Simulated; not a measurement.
# Na2O2CuVSe2, a composed functional: a self-consistent calculation at fixed positions

Program: an electronic-structure code (development build), plane waves with its own PAW datasets. The cell is a stack of two films. It was generated, and needn't be a real material.

## Input

Lengths are in Å, energies in eV and positions fractional. Keys for the starting density, mixing and convergence are left out.

```yaml
crystal:
  lattice:
    - [3.04279, 0.055337, 0.075757]
    - [1.448023, -3.971697, -0.060238]
    - [0.240932, 0.235345, 10.406439]
  atoms:
    - { symbol: Na, position: [0.934593, 0.932618, 0.286604] }
    - { symbol: O, position: [0.092261, 0.682865, 0.083415] }
    - { symbol: O, position: [0.306637, 0.192522, 0.145621] }
    - { symbol: Cu, position: [0.677553, 0.456824, 0.112417] }
    - { symbol: V, position: [0.723919, 0.928405, 0.59714] }
    - { symbol: Se, position: [0.432123, 0.573037, 0.499573] }
    - { symbol: Na, position: [0.397553, 0.601059, 0.879868] }
    - { symbol: Se, position: [0.052525, 0.246256, 0.720183] }
kpoints:
  mp_grid: { grid: [6, 5, 2], shift: [0.5, 0.0, 0.5] }
magnetization:
  spin_polarized: false
scf:
  occupations: { method: fermi_dirac }
  lower_state_search: "off"
hamiltonian:
  pseudopotentials: { kind: paw }
  xc:
    exchange: { pbe: { weight: 1.0, kappa: 1.205, mu: 0.2007 } }
    correlation: pbe
basis:
  ecutwfc: 420
```

## Result

- Free energy: -24558.6071 eV per cell, -3069.8259 eV per atom (its zero depends on the PAW datasets)
- Energy extrapolated to zero smearing: -24558.5278 eV per cell
- Valence electrons: 94
- k-points at the start of the run: 30
- Spin: not polarised

Electrons near each atom are the smooth valence density's integral over a sphere (radii in Å: Na 1.40, O 0.95, Cu 1.40, V 1.40, Se 1.40). The spheres may overlap, only waves up to 11 Å⁻¹ are summed, and the values aren't ionic charges.

| Atom | Electrons |
|---|---|
| Na 1 | 8.37 |
| O 2 | 5.68 |
| O 3 | 5.58 |
| Cu 4 | 19.84 |
| V 5 | 12.68 |
| Se 6 | 15.35 |
| Na 7 | 8.48 |
| Se 8 | 15.35 |

Long-wave Fourier components of the smooth valence density, as its integral over the cell times exp(-iG·r), in electrons:

| h k l | d, Å | Re | Im |
|---|---|---|---|
| 0 0 1 | 10.389 | -1.38 | 0.11 |
| 0 0 2 | 5.194 | 2.18 | -31.0 |
| 0 1 0 | 3.994 | -17.0 | 0.22 |
| 0 1 -1 | 3.787 | -19.6 | -10.6 |
| 0 1 1 | 3.672 | -8.37 | -1.95 |
| 0 0 3 | 3.463 | -15.6 | -10.3 |
| 0 1 -2 | 3.239 | -7.02 | 13.7 |
| 0 1 2 | 3.099 | -27.1 | 20.8 |
| 1 0 0 | 2.874 | -4.23 | 5.07 |
| 1 0 1 | 2.814 | 8.96 | 3.24 |
| 1 1 0 | 2.808 | 19.2 | -5.21 |
| 1 1 1 | 2.729 | 8.63 | -16.8 |
| 1 0 -1 | 2.728 | -6.73 | -2.69 |
| 1 1 -1 | 2.692 | -3.08 | 0.02 |

This state isn't known to be the ground state.
